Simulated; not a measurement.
# Ge2O10Li2Ta2, RPBE: a self-consistent calculation at fixed positions

Program: an electronic-structure code (development build), plane waves with its own PAW datasets. The cell matches entry 1535358 of the Crystallography Open Database, at 1.037 times its volume per atom.

## Input

Lengths are in Å, energies in eV and positions fractional. Keys for the starting density, mixing and convergence are left out.

```yaml
crystal:
  lattice:
    - [3.84100938, 4.11482491, 0.0]
    - [3.84100938, -4.11482491, 0.0]
    - [3.74870166, 0.0, -6.61233636]
  atoms:
    - { symbol: Ge, position: [0.3603, 0.6397, 0.75] }
    - { symbol: Ge, position: [0.6397, 0.3603, 0.25] }
    - { symbol: O, position: [0.7018, 0.6972, 0.6474] }
    - { symbol: O, position: [0.3028, 0.2982, 0.8526] }
    - { symbol: O, position: [0.2982, 0.3028, 0.3526] }
    - { symbol: O, position: [0.6972, 0.7018, 0.1474] }
    - { symbol: O, position: [0.2398, 0.7666, 0.9359] }
    - { symbol: O, position: [0.2334, 0.7602, 0.5641] }
    - { symbol: O, position: [0.7602, 0.2334, 0.0641] }
    - { symbol: O, position: [0.7666, 0.2398, 0.4359] }
    - { symbol: O, position: [0.0688, 0.9312, 0.25] }
    - { symbol: O, position: [0.9312, 0.0688, 0.75] }
    - { symbol: Li, position: [0.292, 0.708, 0.25] }
    - { symbol: Li, position: [0.708, 0.292, 0.75] }
    - { symbol: Ta, position: [0.0, 0.0, 0.0] }
    - { symbol: Ta, position: [0.0, 0.0, 0.5] }
kpoints:
  mp_grid: { grid: [4, 4, 3], shift: [0.5, 0.5, 0.5] }
magnetization:
  spin_polarized: false
scf:
  occupations: { method: gaussian, width: 0.0269 }
  lower_state_search: "off"
hamiltonian:
  pseudopotentials: { kind: paw }
  xc: rpbe
basis:
  ecutwfc: 420
```

## Result

- Free energy: -34606.0732 eV per cell, -2162.8796 eV per atom (its zero depends on the PAW datasets)
- Energy extrapolated to zero smearing: -34606.0732 eV per cell
- Valence electrons: 120
- k-points at the start of the run: 16
- Spin: not polarised

Electrons near each atom are the smooth valence density's integral over a sphere (radii in Å: Ge 1.40, O 0.95, Li 1.40, Ta 1.40). The spheres may overlap, only waves up to 11 Å⁻¹ are summed, and the values aren't ionic charges.

| Atom | Electrons |
|---|---|
| Ge 1 | 14.85 |
| Ge 2 | 14.85 |
| O 3 | 5.80 |
| O 4 | 5.80 |
| O 5 | 5.80 |
| O 6 | 5.80 |
| O 7 | 5.80 |
| O 8 | 5.80 |
| O 9 | 5.80 |
| O 10 | 5.80 |
| O 11 | 5.83 |
| O 12 | 5.83 |
| Li 13 | 3.17 |
| Li 14 | 3.17 |
| Ta 15 | 11.68 |
| Ta 16 | 11.68 |

Long-wave Fourier components of the smooth valence density, as its integral over the cell times exp(-iG·r), in electrons:

| h k l | d, Å | Re | Im |
|---|---|---|---|
| 0 1 0 | 5.188 | 8.18 | 0.00 |
| 1 0 0 | 5.188 | 8.18 | 0.00 |
| 0 1 1 | 5.150 | -16.9 | 0.00 |
| 1 0 1 | 5.150 | 16.9 | 0.00 |
| 1 -1 0 | 4.115 | 16.4 | 0.00 |
| 1 -1 1 | 3.494 | -23.7 | 0.00 |
| 1 -1 -1 | 3.494 | 23.7 | 0.00 |
| 0 1 -1 | 3.485 | 15.8 | 0.00 |
| 1 0 -1 | 3.485 | -15.8 | 0.00 |
| 0 1 2 | 3.450 | 40.3 | 0.00 |
| 1 0 2 | 3.450 | 40.3 | 0.00 |
| 1 1 0 | 3.341 | 51.3 | 0.00 |
| 0 0 2 | 3.306 | -11.4 | 0.00 |
| 1 1 2 | 3.301 | -12.1 | 0.00 |

This state isn't known to be the ground state.
